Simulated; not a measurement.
# PrGa2, PBE: a self-consistent calculation at fixed positions

Program: an electronic-structure code (development build), plane waves with its own PAW datasets. The cell is a known structure type with other elements put in, then strained and with its atoms displaced. It was generated, and needn't be a real material.

## Input

Lengths are in Å, energies in eV and positions fractional. Keys for the starting density, mixing and convergence are left out.

```yaml
crystal:
  lattice:
    - [4.019734, -0.006102, 0.008059]
    - [-2.015151, 3.491117, -0.087771]
    - [0.00814, -0.097657, 4.089344]
  atoms:
    - { symbol: Pr, position: [0.016129, 0.015536, 0.989597] }
    - { symbol: Ga, position: [0.344483, 0.673478, 0.507045] }
    - { symbol: Ga, position: [0.680178, 0.364834, 0.523834] }
kpoints:
  mp_grid: { grid: [5, 5, 5], shift: [0.5, 0.0, 0.0] }
magnetization:
  spin_polarized: false
scf:
  occupations: { method: fermi_dirac }
  lower_state_search: "off"
hamiltonian:
  pseudopotentials: { kind: paw }
  xc: pbe
basis:
  ecutwfc: 420
```

## Result

- Free energy: -14501.3927 eV per cell, -4833.7976 eV per atom (its zero depends on the PAW datasets)
- Energy extrapolated to zero smearing: -14501.1997 eV per cell
- Valence electrons: 39
- k-points at the start of the run: 63
- Spin: not polarised

Electrons near each atom are the smooth valence density's integral over a sphere (radii in Å: Pr 1.40, Ga 1.40). The spheres may overlap, only waves up to 11 Å⁻¹ are summed, and the values aren't ionic charges.

| Atom | Electrons |
|---|---|
| Pr 1 | 10.52 |
| Ga 2 | 12.52 |
| Ga 3 | 12.53 |

Long-wave Fourier components of the smooth valence density, as its integral over the cell times exp(-iG·r), in electrons:

| h k l | d, Å | Re | Im |
|---|---|---|---|
| 0 0 1 | 4.086 | -12.9 | 2.58 |
| 1 -1 0 | 3.486 | -1.88 | -0.40 |
| 0 1 0 | 3.485 | -4.37 | 0.69 |
| 1 0 0 | 3.478 | -3.01 | 0.07 |
| 0 1 -1 | 2.716 | 13.6 | -0.97 |
| 1 -1 1 | 2.689 | 12.9 | -0.16 |
| 1 0 -1 | 2.675 | 13.7 | -0.58 |
| 1 0 1 | 2.622 | 11.8 | -1.46 |
| 1 -1 -1 | 2.617 | 10.9 | 0.61 |
| 0 1 1 | 2.591 | 14.2 | -2.33 |
| 0 0 2 | 2.043 | 16.2 | -2.35 |
| 1 -2 0 | 2.014 | 15.9 | 2.46 |
| 2 -1 0 | 2.010 | 16.2 | -0.73 |
| 1 1 0 | 2.009 | 15.9 | -3.19 |

This state isn't known to be the ground state.
